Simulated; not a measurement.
# GaZn3Mg, r2SCAN: a self-consistent calculation at fixed positions

Program: an electronic-structure code (development build), plane waves with its own PAW datasets. The cell is a known structure type with other elements put in, at an estimated volume. It was generated, and needn't be a real material.

## Input

Lengths are in Å, energies in eV and positions fractional. Keys for the starting density, mixing and convergence are left out.

```yaml
crystal:
  lattice:
    - [4.100758, 0.0, 0.0]
    - [0.0, 4.100758, 0.0]
    - [0.0, 0.0, 4.100758]
  atoms:
    - { symbol: Ga, position: [0.0, 0.0, 0.0] }
    - { symbol: Zn, position: [0.0, 0.5, 0.5] }
    - { symbol: Zn, position: [0.5, 0.0, 0.5] }
    - { symbol: Zn, position: [0.5, 0.5, 0.0] }
    - { symbol: Mg, position: [0.5, 0.5, 0.5] }
kpoints:
  mp_grid: { grid: [5, 5, 5], shift: [0.0, 0.0, 0.0] }
magnetization:
  spin_polarized: false
scf:
  occupations: { method: fermi_dirac, width: 0.076 }
  lower_state_search: "off"
hamiltonian:
  pseudopotentials: { kind: paw }
  xc: r2scan
basis:
  ecutwfc: 500
```

## Result

- Free energy: -15685.2110 eV per cell, -3137.0422 eV per atom (its zero depends on the PAW datasets)
- Energy extrapolated to zero smearing: -15685.2010 eV per cell
- Valence electrons: 59
- k-points at the start of the run: 10
- Spin: not polarised

Electrons near each atom are the smooth valence density's integral over a sphere (radii in Å: Ga 1.40, Zn 1.40, Mg 1.40). The spheres may overlap, only waves up to 11 Å⁻¹ are summed, and the values aren't ionic charges.

| Atom | Electrons |
|---|---|
| Ga 1 | 11.86 |
| Zn 2 | 11.65 |
| Zn 3 | 11.65 |
| Zn 4 | 11.65 |
| Mg 5 | 11.01 |

Long-wave Fourier components of the smooth valence density, as its integral over the cell times exp(-iG·r), in electrons:

| h k l | d, Å | Re | Im |
|---|---|---|---|
| 0 0 1 | 4.101 | -7.37 | 0.00 |
| 0 1 0 | 4.101 | -7.37 | 0.00 |
| 1 0 0 | 4.101 | -7.37 | 0.00 |
| 0 1 1 | 2.900 | 7.64 | 0.00 |
| 0 1 -1 | 2.900 | 7.64 | 0.00 |
| 1 0 1 | 2.900 | 7.64 | 0.00 |
| 1 0 -1 | 2.900 | 7.64 | 0.00 |
| 1 1 0 | 2.900 | 7.64 | 0.00 |
| 1 -1 0 | 2.900 | 7.64 | 0.00 |
| 1 1 1 | 2.368 | 23.3 | 0.00 |
| 1 1 -1 | 2.368 | 23.3 | 0.00 |
| 1 -1 1 | 2.368 | 23.3 | 0.00 |
| 1 -1 -1 | 2.368 | 23.3 | 0.00 |
| 0 0 2 | 2.050 | 32.2 | 0.00 |

This state isn't known to be the ground state.
